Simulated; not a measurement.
# K2Hg7P6, PBE: a self-consistent calculation at fixed positions

Program: an electronic-structure code (development build), plane waves with its own PAW datasets. The cell is a crystal's, with a point defect. It was generated, and needn't be a real material.

## Input

Lengths are in Å, energies in eV and positions fractional. Keys for the starting density, mixing and convergence are left out.

```yaml
crystal:
  lattice:
    - [6.539115, 3.704431, -0.006119]
    - [-2.202653, 3.744178, -0.012454]
    - [2.188286, 1.200806, 11.862037]
  atoms:
    - { symbol: K, position: [0.994525, 0.458017, 0.499363] }
    - { symbol: K, position: [0.500471, 0.959202, 0.471953] }
    - { symbol: Hg, position: [0.397911, 0.507549, 0.286365] }
    - { symbol: Hg, position: [0.929665, 0.976876, 0.299655] }
    - { symbol: Hg, position: [0.053825, 0.035211, 0.725109] }
    - { symbol: Hg, position: [0.617999, 0.502144, 0.716597] }
    - { symbol: Hg, position: [0.767735, 0.972529, 0.893998] }
    - { symbol: Hg, position: [0.305282, 0.112006, 0.097809] }
    - { symbol: Hg, position: [0.742835, 0.545328, 0.096779] }
    - { symbol: P, position: [0.300734, 0.509623, 0.675023] }
    - { symbol: P, position: [0.777763, 0.028915, 0.688141] }
    - { symbol: P, position: [0.200956, 0.043878, 0.321064] }
    - { symbol: P, position: [0.704567, 0.434769, 0.295303] }
    - { symbol: P, position: [0.048367, 0.961613, 0.011532] }
    - { symbol: P, position: [0.444786, 0.536544, 0.999985] }
kpoints:
  mp_grid: { grid: [3, 4, 2], shift: [0.5, 0.0, 0.5] }
magnetization:
  spin_polarized: false
scf:
  occupations: { method: gaussian, width: 0.0232 }
hamiltonian:
  pseudopotentials: { kind: paw }
  xc: pbe
total_charge: 2
basis:
  ecutwfc: 420
```

## Result

- Free energy: -104314.9401 eV per cell, -6954.3293 eV per atom (its zero depends on the PAW datasets)
- Energy extrapolated to zero smearing: -104314.9385 eV per cell
- Valence electrons: 186
- k-points at the start of the run: 12
- Spin: not polarised

Electrons near each atom are the smooth valence density's integral over a sphere (radii in Å: K 1.40, Hg 1.40, P 1.39). The spheres may overlap, only waves up to 11 Å⁻¹ are summed, and the values aren't ionic charges.

| Atom | Electrons |
|---|---|
| K 1 | 7.86 |
| K 2 | 7.85 |
| Hg 3 | 18.70 |
| Hg 4 | 18.77 |
| Hg 5 | 18.71 |
| Hg 6 | 18.65 |
| Hg 7 | 18.54 |
| Hg 8 | 18.70 |
| Hg 9 | 18.53 |
| P 10 | 4.08 |
| P 11 | 4.87 |
| P 12 | 4.88 |
| P 13 | 4.52 |
| P 14 | 4.01 |
| P 15 | 4.20 |

Long-wave Fourier components of the smooth valence density, as its integral over the cell times exp(-iG·r), in electrons:

| h k l | d, Å | Re | Im |
|---|---|---|---|
| 0 0 1 | 11.864 | 14.7 | -11.5 |
| 1 0 0 | 7.355 | 0.15 | 20.1 |
| 1 0 1 | 6.918 | -25.4 | 19.6 |
| 0 0 2 | 5.932 | -35.1 | -9.05 |
| 1 0 -1 | 5.746 | 13.5 | 3.24 |
| 1 0 2 | 5.163 | -16.6 | 8.22 |
| 0 1 0 | 4.343 | 11.8 | -4.32 |
| 1 0 -2 | 4.214 | 6.24 | -8.50 |
| 0 1 -1 | 4.086 | 8.83 | -10.7 |
| 0 1 1 | 4.071 | 8.62 | 9.36 |
| 0 0 3 | 3.955 | 27.1 | -23.1 |
| 1 0 3 | 3.825 | -3.19 | -1.02 |
| 1 -1 0 | 3.764 | 58.8 | -7.96 |
| 2 0 1 | 3.736 | 2.54 | 11.0 |

This state isn't known to be the ground state.
